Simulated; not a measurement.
# PdCoO2, r2SCAN +U: a self-consistent calculation at fixed positions

Program: an electronic-structure code (development build), plane waves with its own PAW datasets. The cell matches entry 4515175 of the Crystallography Open Database, at 0.977 times its volume per atom.

## Input

Lengths are in Å, energies in eV and positions fractional. Keys for the starting density, mixing and convergence are left out.

```yaml
crystal:
  lattice:
    - [1.41141026, 0.81487734, 5.91353612]
    - [-1.41141026, 0.81487734, 5.91353612]
    - [0.0, -1.62975468, 5.91353612]
  atoms:
    - { symbol: Pd, position: [0.0, 0.0, 0.0] }
    - { symbol: Co, position: [0.5, 0.5, 0.5] }
    - { symbol: O, position: [0.11215, 0.11215, 0.11215] }
    - { symbol: O, position: [0.88785, 0.88785, 0.88785] }
kpoints:
  mp_grid: { grid: [7, 7, 7], shift: [0.0, 0.0, 0.0] }
magnetization:
  spin_polarized: true
scf:
  occupations: { method: fermi_dirac, width: 0.1317 }
hamiltonian:
  pseudopotentials: { kind: paw }
  xc: r2scan
  hubbard:
    projectors: all-electron-ortho-atomic
    sites:
      - { species: Co, l: d, u_eff: 6.43 }
      - { species: Pd, l: d, u_eff: 0.53 }
basis:
  ecutwfc: 500
```

## Result

- Free energy: -13250.3240 eV per cell, -3312.5810 eV per atom (its zero depends on the PAW datasets)
- Energy extrapolated to zero smearing: -13250.2953 eV per cell
- Valence electrons: 47
- k-points at the start of the run: 44
- Spin: collinear, with every site's spin moment under 0.01 μB

Electrons near each atom are the smooth valence density's integral over a sphere (radii in Å: Pd 1.40, Co 1.39, O 0.95). The spheres may overlap, only waves up to 11 Å⁻¹ are summed, and the values aren't ionic charges.

| Atom | Electrons |
|---|---|
| Pd 1 | 17.48 |
| Co 2 | 18.01 |
| O 3 | 5.83 |
| O 4 | 5.83 |

Long-wave Fourier components of the smooth valence density, as its integral over the cell times exp(-iG·r), in electrons:

| h k l | d, Å | Re | Im |
|---|---|---|---|
| 1 1 1 | 5.913 | -5.28 | 0.00 |
| 2 2 2 | 2.957 | 19.8 | 0.00 |
| 0 1 0 | 2.422 | 4.15 | 0.00 |
| 1 0 0 | 2.422 | 4.15 | 0.00 |
| 0 0 1 | 2.422 | 4.15 | 0.00 |
| 0 1 1 | 2.357 | 21.1 | 0.00 |
| 1 0 1 | 2.357 | 21.1 | 0.00 |
| 1 1 0 | 2.357 | 21.1 | 0.00 |
| 1 2 1 | 2.141 | 12.0 | 0.00 |
| 2 1 1 | 2.141 | 12.0 | 0.00 |
| 1 1 2 | 2.141 | 12.0 | 0.00 |
| 1 2 2 | 2.013 | -7.74 | 0.00 |
| 2 2 1 | 2.013 | -7.74 | 0.00 |
| 2 1 2 | 2.013 | -7.74 | 0.00 |

This state isn't known to be the ground state.
